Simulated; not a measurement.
# W2Rh6, a composed functional: a self-consistent calculation at fixed positions

Program: an electronic-structure code (development build), plane waves with its own PAW datasets. The cell is a known structure type with other elements put in, then strained and with its atoms displaced. It was generated, and needn't be a real material.

## Input

Lengths are in Å, energies in eV and positions fractional. Keys for the starting density, mixing and convergence are left out.

```yaml
crystal:
  lattice:
    - [2.824282, 5.001363, -0.233358]
    - [-2.51601, 4.823382, -0.172222]
    - [-0.048743, -0.186694, 4.398784]
  atoms:
    - { symbol: W, position: [0.26994, 0.359103, 0.276956] }
    - { symbol: W, position: [0.640413, 0.660705, 0.742141] }
    - { symbol: Rh, position: [0.824634, 0.854648, 0.226435] }
    - { symbol: Rh, position: [0.169739, 0.720702, 0.779562] }
    - { symbol: Rh, position: [0.358127, 0.835722, 0.236468] }
    - { symbol: Rh, position: [0.143234, 0.193558, 0.727907] }
    - { symbol: Rh, position: [0.885872, 0.298772, 0.260849] }
    - { symbol: Rh, position: [0.693318, 0.131084, 0.790395] }
kpoints:
  mp_grid: { grid: [4, 4, 4], shift: [0.0, 0.0, 0.0] }
magnetization:
  spin_polarized: false
scf:
  occupations: { method: cold, width: 0.0553 }
  lower_state_search: "off"
hamiltonian:
  pseudopotentials: { kind: paw }
  xc: { exchange: { rpw86: 0.65, rpbe: 0.35 }, correlation: lyp }
basis:
  ecutwfc: 420
```

## Result

- Free energy: -59432.1579 eV per cell, -7429.0197 eV per atom (its zero depends on the PAW datasets)
- Energy extrapolated to zero smearing: -59432.1573 eV per cell
- Valence electrons: 130
- k-points at the start of the run: 36
- Spin: not polarised

Electrons near each atom are the smooth valence density's integral over a sphere (radii in Å: W 1.40, Rh 1.40). The spheres may overlap, only waves up to 11 Å⁻¹ are summed, and the values aren't ionic charges.

| Atom | Electrons |
|---|---|
| W 1 | 12.57 |
| W 2 | 12.54 |
| Rh 3 | 16.67 |
| Rh 4 | 16.69 |
| Rh 5 | 16.76 |
| Rh 6 | 16.81 |
| Rh 7 | 16.83 |
| Rh 8 | 16.63 |

Long-wave Fourier components of the smooth valence density, as the integral over the cell of the density times exp(-iG·r), in electrons:

| h k l | d, Å | Re | Im |
|---|---|---|---|
| 1 1 0 | 4.892 | 3.60 | -6.36 |
| 1 0 0 | 4.811 | 10.6 | -1.65 |
| 0 1 0 | 4.562 | 10.9 | 0.88 |
| 0 0 1 | 4.387 | 4.04 | -0.42 |
| 1 1 -1 | 3.409 | 9.29 | -1.21 |
| 1 0 -1 | 3.338 | -4.10 | 5.58 |
| 0 1 -1 | 3.198 | 0.97 | 4.24 |
| 1 0 1 | 3.153 | 2.23 | 1.28 |
| 1 1 1 | 3.140 | -1.16 | 12.7 |
| 0 1 1 | 3.127 | 6.53 | 5.70 |
| 2 1 0 | 2.864 | -9.65 | 1.83 |
| 1 2 0 | 2.707 | -4.71 | 12.2 |
| 1 -1 0 | 2.666 | -5.64 | 16.0 |
| 2 1 -1 | 2.494 | -7.11 | -1.19 |

This state isn't known to be the ground state.
